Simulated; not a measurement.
# S6CPTl2, a composed functional: a self-consistent calculation at fixed positions

Program: an electronic-structure code (development build), plane waves with its own PAW datasets. The cell is a crystal's, with a point defect. It was generated, and needn't be a real material.

## Input

Lengths are in Å, energies in eV and positions fractional. Keys for the starting density, mixing and convergence are left out.

```yaml
crystal:
  lattice:
    - [0.037727, 6.864333, 0.166239]
    - [4.003454, -3.301685, 4.348898]
    - [4.020151, 3.345105, -4.330402]
  atoms:
    - { symbol: S, position: [0.493511, 0.308327, 0.326909] }
    - { symbol: S, position: [0.496415, 0.695938, 0.704628] }
    - { symbol: C, position: [0.343849, 0.336306, 0.662754] }
    - { symbol: P, position: [0.652109, 0.649088, 0.323507] }
    - { symbol: Tl, position: [0.001149, 0.731711, 0.732574] }
    - { symbol: Tl, position: [0.007181, 0.265226, 0.262454] }
    - { symbol: S, position: [0.455408, 0.236311, 0.795287] }
    - { symbol: S, position: [0.98396, 0.241502, 0.786679] }
    - { symbol: S, position: [0.526061, 0.767054, 0.235169] }
    - { symbol: S, position: [0.010034, 0.773357, 0.231199] }
kpoints:
  mp_grid: { grid: [3, 3, 3], shift: [0.5, 0.0, 0.0] }
magnetization:
  spin_polarized: false
scf:
  occupations: { method: fermi_dirac, width: 0.0383 }
  lower_state_search: "off"
hamiltonian:
  pseudopotentials: { kind: paw }
  xc: { exchange: { pbe: 0.71, rpw86: 0.29 }, correlation: pbe }
basis:
  ecutwfc: 420
```

## Result

- Free energy: -29383.3089 eV per cell, -2938.3309 eV per atom (its zero depends on the PAW datasets)
- Energy extrapolated to zero smearing: -29383.2888 eV per cell
- Valence electrons: 71
- k-points at the start of the run: 14
- Spin: not polarised

Electrons near each atom are the smooth valence density's integral over a sphere (radii in Å: S 1.32, C 1.06, P 1.39, Tl 1.40). The spheres may overlap, only waves up to 11 Å⁻¹ are summed, and the values aren't ionic charges.

| Atom | Electrons |
|---|---|
| S 1 | 5.48 |
| S 2 | 5.20 |
| C 3 | 3.64 |
| P 4 | 5.98 |
| Tl 5 | 11.11 |
| Tl 6 | 11.12 |
| S 7 | 5.29 |
| S 8 | 5.12 |
| S 9 | 5.71 |
| S 10 | 5.39 |

Long-wave Fourier components of the smooth valence density, as the integral over the cell of the density times exp(-iG·r), in electrons:

| h k l | d, Å | Re | Im |
|---|---|---|---|
| 0 1 0 | 5.953 | -7.64 | 0.13 |
| 0 0 1 | 5.928 | -5.53 | -0.39 |
| 1 0 0 | 5.551 | 8.02 | -0.99 |
| 1 -1 1 | 5.294 | 8.45 | -0.53 |
| 1 0 1 | 5.241 | 8.82 | 0.08 |
| 1 -1 0 | 5.186 | 9.40 | 0.17 |
| 0 1 -1 | 4.419 | 8.35 | -0.19 |
| 0 1 1 | 4.012 | -2.44 | -0.87 |
| 1 1 0 | 3.447 | -2.42 | 0.14 |
| 2 -1 1 | 3.429 | 13.4 | -1.12 |
| 1 0 -1 | 3.421 | -1.75 | 0.33 |
| 1 -1 2 | 3.313 | -2.29 | -0.81 |
| 1 -2 1 | 3.308 | -2.47 | -0.41 |
| 1 1 1 | 3.269 | -13.0 | -1.09 |

This state isn't known to be the ground state.
